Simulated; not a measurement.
# CH4, a composed functional: a self-consistent calculation at fixed positions

Program: an electronic-structure code (development build), plane waves with its own PAW datasets. The system is an isolated atom, molecule or cluster in a periodic box.

## Input

Lengths are in Å, energies in eV and positions fractional. Keys for the starting density, mixing and convergence are left out.

```yaml
crystal:
  lattice:
    - [12.554445, 0.0, 0.0]
    - [0.0, 12.376202, 0.0]
    - [0.0, 0.0, 12.348172]
  atoms:
    - { symbol: C, position: [0.507319713, 0.51793205, 0.475581971] }
    - { symbol: H, position: [0.42782821, 0.561428451, 0.470493704] }
    - { symbol: H, position: [0.516028746, 0.433989816, 0.466498523] }
    - { symbol: H, position: [0.533659352, 0.532052241, 0.565025045] }
    - { symbol: H, position: [0.57217179, 0.566010184, 0.434974955] }
kpoints:
  mp_grid: { grid: [1, 1, 1], shift: [0.0, 0.0, 0.0] }
magnetization:
  spin_polarized: false
scf:
  occupations: { method: fixed }
  lower_state_search: "off"
hamiltonian:
  pseudopotentials: { kind: paw }
  xc: { exchange: b88, correlation: lyp }
basis:
  ecutwfc: 420
```

## Result

- Free energy: -316.4151 eV per cell, -63.2830 eV per atom (its zero depends on the PAW datasets)
- Valence electrons: 8
- k-points at the start of the run: 1
- Spin: not polarised

Electrons near each atom are the smooth valence density's integral over a sphere (radii in Å: C 1.06, H 0.66). The spheres may overlap, only waves up to 11 Å⁻¹ are summed, and the values aren't ionic charges.

| Atom | Electrons |
|---|---|
| C 1 | 4.46 |
| H 2 | 0.81 |
| H 3 | 0.92 |
| H 4 | 0.80 |
| H 5 | 0.83 |

Long-wave Fourier components of the smooth valence density, as its integral over the cell times exp(-iG·r), in electrons:

| h k l | d, Å | Re | Im |
|---|---|---|---|
| 1 0 0 | 12.554 | -7.56 | 0.47 |
| 0 1 0 | 12.376 | -7.50 | 0.99 |
| 0 0 1 | 12.348 | -7.51 | -0.98 |
| 1 1 0 | 8.814 | 7.05 | -1.34 |
| 1 -1 0 | 8.814 | 7.13 | 0.45 |
| 1 0 1 | 8.803 | 7.16 | 0.49 |
| 1 0 -1 | 8.803 | 7.05 | -1.32 |
| 0 1 1 | 8.741 | 7.18 | -0.02 |
| 0 1 -1 | 8.741 | 6.93 | -1.82 |
| 1 1 1 | 7.174 | -6.80 | 0.40 |
| 1 1 -1 | 7.174 | -6.50 | 2.04 |
| 1 -1 1 | 7.174 | -6.64 | -1.28 |
| 1 -1 -1 | 7.174 | -6.76 | 0.41 |
| 2 0 0 | 6.277 | 6.38 | -0.86 |

This state isn't known to be the ground state.
